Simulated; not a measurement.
# EuCl2, PBE: a self-consistent calculation at fixed positions

Program: an electronic-structure code (development build), plane waves with its own PAW datasets. The cell is a known structure type with other elements put in, then strained and with its atoms displaced. It was generated, and needn't be a real material.

## Input

Lengths are in Å, energies in eV and positions fractional. Keys for the starting density, mixing and convergence are left out.

```yaml
crystal:
  lattice:
    - [0.125645, 3.367413, 3.496129]
    - [3.313162, 0.113998, 3.507775]
    - [3.387145, 3.453043, 0.040014]
  atoms:
    - { symbol: Eu, position: [0.080833, 0.920859, 0.992935] }
    - { symbol: Cl, position: [0.292463, 0.300594, 0.257609] }
    - { symbol: Cl, position: [0.795323, 0.727531, 0.713523] }
kpoints:
  mp_grid: { grid: [5, 5, 5], shift: [0.0, 0.0, 0.5] }
magnetization:
  spin_polarized: false
scf:
  occupations: { method: fermi_dirac }
  lower_state_search: "off"
hamiltonian:
  pseudopotentials: { kind: paw }
  xc: pbe
basis:
  ecutwfc: 420
```

## Result

- Free energy: -10924.5688 eV per cell, -3641.5229 eV per atom (its zero depends on the PAW datasets)
- Energy extrapolated to zero smearing: -10924.1457 eV per cell
- Valence electrons: 31
- k-points at the start of the run: 63
- Spin: not polarised

Electrons near each atom are the smooth valence density's integral over a sphere (radii in Å: Eu 1.40, Cl 1.28). The spheres may overlap, only waves up to 11 Å⁻¹ are summed, and the values aren't ionic charges.

| Atom | Electrons |
|---|---|
| Eu 1 | 14.91 |
| Cl 2 | 6.38 |
| Cl 3 | 6.30 |

Long-wave Fourier components of the smooth valence density, as its integral over the cell times exp(-iG·r), in electrons:

| h k l | d, Å | Re | Im |
|---|---|---|---|
| 1 1 1 | 4.003 | 15.2 | -0.51 |
| 0 0 1 | 3.941 | 10.6 | 0.40 |
| 0 1 0 | 3.820 | 8.08 | 5.75 |
| 1 0 0 | 3.802 | 10.2 | -5.66 |
| 1 1 0 | 3.482 | 3.17 | 2.89 |
| 1 0 1 | 3.349 | 1.55 | -3.31 |
| 0 1 1 | 3.283 | 1.54 | 5.46 |
| 2 1 1 | 2.423 | 10.9 | -5.98 |
| 1 1 2 | 2.418 | 12.1 | -0.15 |
| 1 2 1 | 2.406 | 10.4 | 2.55 |
| 0 1 -1 | 2.404 | 11.6 | 2.52 |
| 1 0 -1 | 2.371 | 10.8 | -5.65 |
| 1 -1 0 | 2.277 | 7.85 | -6.85 |
| 2 2 1 | 2.106 | 5.07 | 1.23 |

This state isn't known to be the ground state.
